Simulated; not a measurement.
# O4Cl2Bi2Ba2, PBE: a self-consistent calculation at fixed positions

Program: an electronic-structure code (development build), plane waves with its own PAW datasets. The cell is a slab in vacuum. It was generated, and needn't be a real material.

## Input

Lengths are in Å, energies in eV and positions fractional. Keys for the starting density, mixing and convergence are left out.

```yaml
crystal:
  lattice:
    - [7.475049, 0.0, 0.0]
    - [2.841513, -5.187544, 0.0]
    - [0.0, 0.0, 15.456816]
  atoms:
    - { symbol: O, position: [0.981008, 0.300268, 0.223921] }
    - { symbol: O, position: [0.995131, 0.754844, 0.0494] }
    - { symbol: O, position: [0.975523, 0.797484, 0.230716] }
    - { symbol: O, position: [0.997809, 0.283304, 0.038024] }
    - { symbol: Cl, position: [0.477351, 0.795977, 0.144075] }
    - { symbol: Cl, position: [0.486089, 0.319112, 0.308998] }
    - { symbol: Bi, position: [0.837057, 0.081505, 0.131067] }
    - { symbol: Bi, position: [0.081998, 0.993437, 0.312788] }
    - { symbol: Ba, position: [0.192373, 0.417444, 0.135609] }
    - { symbol: Ba, position: [0.755342, 0.696171, 0.322394] }
kpoints:
  mp_grid: { grid: [3, 4, 1], shift: [0.0, 0.5, 0.0] }
magnetization:
  spin_polarized: false
scf:
  occupations: { method: fermi_dirac }
  lower_state_search: "off"
hamiltonian:
  pseudopotentials: { kind: paw }
  xc: pbe
basis:
  ecutwfc: 420
```

## Result

- Free energy: -41122.9925 eV per cell, -4112.2993 eV per atom (its zero depends on the PAW datasets)
- Energy extrapolated to zero smearing: -41122.8451 eV per cell
- Valence electrons: 88
- k-points at the start of the run: 6
- Spin: not polarised

Electrons near each atom are the smooth valence density's integral over a sphere (radii in Å: O 0.95, Cl 1.28, Bi 1.40, Ba 1.40). The spheres may overlap, only waves up to 11 Å⁻¹ are summed, and the values aren't ionic charges.

| Atom | Electrons |
|---|---|
| O 1 | 5.63 |
| O 2 | 5.53 |
| O 3 | 5.72 |
| O 4 | 5.33 |
| Cl 5 | 6.14 |
| Cl 6 | 6.17 |
| Bi 7 | 12.74 |
| Bi 8 | 12.88 |
| Ba 9 | 7.55 |
| Ba 10 | 7.36 |

Long-wave Fourier components of the smooth valence density, as its integral over the cell times exp(-iG·r), in electrons:

| h k l | d, Å | Re | Im |
|---|---|---|---|
| 0 0 1 | 15.457 | 21.7 | -66.4 |
| 0 0 2 | 7.728 | -24.0 | -16.7 |
| 1 0 0 | 6.556 | 31.2 | 5.28 |
| 1 0 1 | 6.035 | 16.9 | -18.6 |
| 1 0 -1 | 6.035 | 9.25 | 22.5 |
| 1 1 0 | 5.575 | 8.95 | 2.57 |
| 1 1 1 | 5.244 | 1.43 | -4.39 |
| 1 1 -1 | 5.244 | -2.05 | 11.8 |
| 0 1 0 | 5.188 | 11.9 | -1.92 |
| 0 0 3 | 5.152 | 5.56 | -2.69 |
| 1 0 2 | 4.999 | -0.66 | -8.68 |
| 1 0 -2 | 4.999 | -6.06 | 7.52 |
| 0 1 1 | 4.918 | -0.52 | -13.7 |
| 0 1 -1 | 4.918 | 1.11 | 6.88 |

This state isn't known to be the ground state.
